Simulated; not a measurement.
# PbTiO3, a composed functional: a self-consistent calculation at fixed positions

Program: an electronic-structure code (development build), plane waves with its own PAW datasets. The cell matches entry 9011193 of the Crystallography Open Database, at 0.975 times its volume per atom.

## Input

Lengths are in Å, energies in eV and positions fractional. Keys for the starting density, mixing and convergence are left out.

```yaml
crystal:
  lattice:
    - [3.93635263, 0.0, 0.0]
    - [0.0, 3.93635263, 0.0]
    - [0.0, 0.0, 3.93635263]
  atoms:
    - { symbol: Pb, position: [0.0, 0.0, 0.0] }
    - { symbol: Ti, position: [0.5, 0.5, 0.5], spin: 1.0 }
    - { symbol: O, position: [0.5, 0.5, 0.0] }
    - { symbol: O, position: [0.5, 0.0, 0.5] }
    - { symbol: O, position: [0.0, 0.5, 0.5] }
kpoints:
  mp_grid: { grid: [3, 3, 3], shift: [0, 0, 0] }
magnetization:
  spin_polarized: true
scf:
  occupations: { method: fermi_dirac }
hamiltonian:
  pseudopotentials: { kind: paw }
  xc:
    exchange: pbe
    correlation: pbe
    exx: { coeff: 0.328, omega: 0.259 }
basis:
  ecutwfc: 420
```

## Result

The hybrid ran on the mesh above. Its free energy and density were then corrected to a 5×5×5 mesh, by adding the change that a PBE run showed between the two meshes.

- Free energy: -16115.5877 eV per cell, -3223.1175 eV per atom (its zero depends on the PAW datasets)
- Valence electrons: 44
- k-points at the start of the run: 4
- Spin: collinear, with every site's spin moment under 0.01 μB

Electrons near each atom are the smooth valence density's integral over a sphere (radii in Å: Pb 1.40, Ti 1.40, O 0.95). The spheres may overlap, only waves up to 11 Å⁻¹ are summed, and the values aren't ionic charges.

| Atom | Electrons |
|---|---|
| Pb 1 | 11.75 |
| Ti 2 | 11.79 |
| O 3 | 5.76 |
| O 4 | 5.76 |
| O 5 | 5.76 |

Long-wave Fourier components of the smooth valence density, as its integral over the cell times exp(-iG·r), in electrons:

| h k l | d, Å | Re | Im |
|---|---|---|---|
| 0 0 1 | 3.936 | -4.30 | 0.00 |
| 0 1 0 | 3.936 | -4.30 | 0.00 |
| 1 0 0 | 3.936 | -4.30 | 0.00 |
| 0 1 1 | 2.783 | 9.20 | 0.00 |
| 0 1 -1 | 2.783 | 9.20 | 0.00 |
| 1 0 1 | 2.783 | 9.20 | 0.00 |
| 1 0 -1 | 2.783 | 9.20 | 0.00 |
| 1 1 0 | 2.783 | 9.20 | 0.00 |
| 1 -1 0 | 2.783 | 9.20 | 0.00 |
| 1 1 1 | 2.273 | 10.6 | 0.00 |
| 1 1 -1 | 2.273 | 10.6 | 0.00 |
| 1 -1 1 | 2.273 | 10.6 | 0.00 |
| 1 -1 -1 | 2.273 | 10.6 | 0.00 |
| 0 0 2 | 1.968 | 17.7 | 0.00 |

This state isn't known to be the ground state.
